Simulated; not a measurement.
# Tl4O8C4, r2SCAN: a self-consistent calculation at fixed positions

Program: an electronic-structure code (development build), plane waves with its own PAW datasets. The cell is strained, with displaced atoms. It was generated, and needn't be a real material.

## Input

Lengths are in Å, energies in eV and positions fractional. Keys for the starting density, mixing and convergence are left out.

```yaml
crystal:
  lattice:
    - [6.491745, 0.008251, 0.00746]
    - [0.007286, 5.734099, 0.002746]
    - [-1.040257, 0.00176, 6.447644]
  atoms:
    - { symbol: Tl, position: [0.188752, 0.054004, 0.324208] }
    - { symbol: Tl, position: [0.810107, 0.556425, 0.175261] }
    - { symbol: Tl, position: [0.81137, 0.941599, 0.676382] }
    - { symbol: Tl, position: [0.184598, 0.448649, 0.824972] }
    - { symbol: O, position: [0.243855, 0.934946, 0.937673] }
    - { symbol: O, position: [0.763634, 0.427383, 0.569585] }
    - { symbol: O, position: [0.760466, 0.068203, 0.064365] }
    - { symbol: O, position: [0.23952, 0.569546, 0.435463] }
    - { symbol: O, position: [0.514114, 0.742774, 0.859029] }
    - { symbol: O, position: [0.484969, 0.239783, 0.635511] }
    - { symbol: O, position: [0.484588, 0.256432, 0.134901] }
    - { symbol: O, position: [0.510245, 0.760151, 0.362182] }
    - { symbol: C, position: [0.431368, 0.90723, 0.951232] }
    - { symbol: C, position: [0.568583, 0.40992, 0.555965] }
    - { symbol: C, position: [0.565412, 0.096724, 0.047468] }
    - { symbol: C, position: [0.435187, 0.591872, 0.443171] }
kpoints:
  mp_grid: { grid: [3, 3, 3], shift: [0.5, 0.0, 0.5] }
magnetization:
  spin_polarized: false
scf:
  occupations: { method: gaussian, width: 0.0626 }
  lower_state_search: "off"
hamiltonian:
  pseudopotentials: { kind: paw }
  xc: r2scan
basis:
  ecutwfc: 500
```

## Result

- Free energy: -51386.4324 eV per cell, -3211.6520 eV per atom (its zero depends on the PAW datasets)
- Energy extrapolated to zero smearing: -51386.4324 eV per cell
- Valence electrons: 116
- k-points at the start of the run: 14
- Spin: not polarised

Electrons near each atom are the smooth valence density's integral over a sphere (radii in Å: Tl 1.40, O 0.95, C 1.06). The spheres may overlap, only waves up to 11 Å⁻¹ are summed, and the values aren't ionic charges.

| Atom | Electrons |
|---|---|
| Tl 1 | 11.15 |
| Tl 2 | 11.15 |
| Tl 3 | 11.15 |
| Tl 4 | 11.15 |
| O 5 | 6.03 |
| O 6 | 5.96 |
| O 7 | 5.95 |
| O 8 | 5.95 |
| O 9 | 5.94 |
| O 10 | 5.96 |
| O 11 | 6.01 |
| O 12 | 6.01 |
| C 13 | 5.82 |
| C 14 | 5.67 |
| C 15 | 5.79 |
| C 16 | 5.76 |

Long-wave Fourier components of the smooth valence density, as its integral over the cell times exp(-iG·r), in electrons:

| h k l | d, Å | Re | Im |
|---|---|---|---|
| 0 0 1 | 6.449 | 0.26 | 0.21 |
| 1 0 0 | 6.410 | -16.6 | -0.08 |
| 0 1 0 | 5.734 | 0.18 | 0.35 |
| 1 0 -1 | 4.955 | 0.43 | -0.09 |
| 0 1 1 | 4.287 | 10.1 | -0.47 |
| 0 1 -1 | 4.283 | 10.1 | 0.12 |
| 1 1 0 | 4.279 | -2.70 | -0.21 |
| 1 -1 0 | 4.268 | 1.60 | -0.21 |
| 1 0 1 | 4.224 | -0.68 | 0.27 |
| 1 1 -1 | 3.752 | 6.52 | 0.38 |
| 1 -1 -1 | 3.747 | 6.71 | 0.15 |
| 1 1 1 | 3.405 | -26.7 | -0.29 |
| 1 -1 1 | 3.397 | -26.3 | -0.58 |
| 0 0 2 | 3.224 | -0.48 | -0.25 |

This state isn't known to be the ground state.
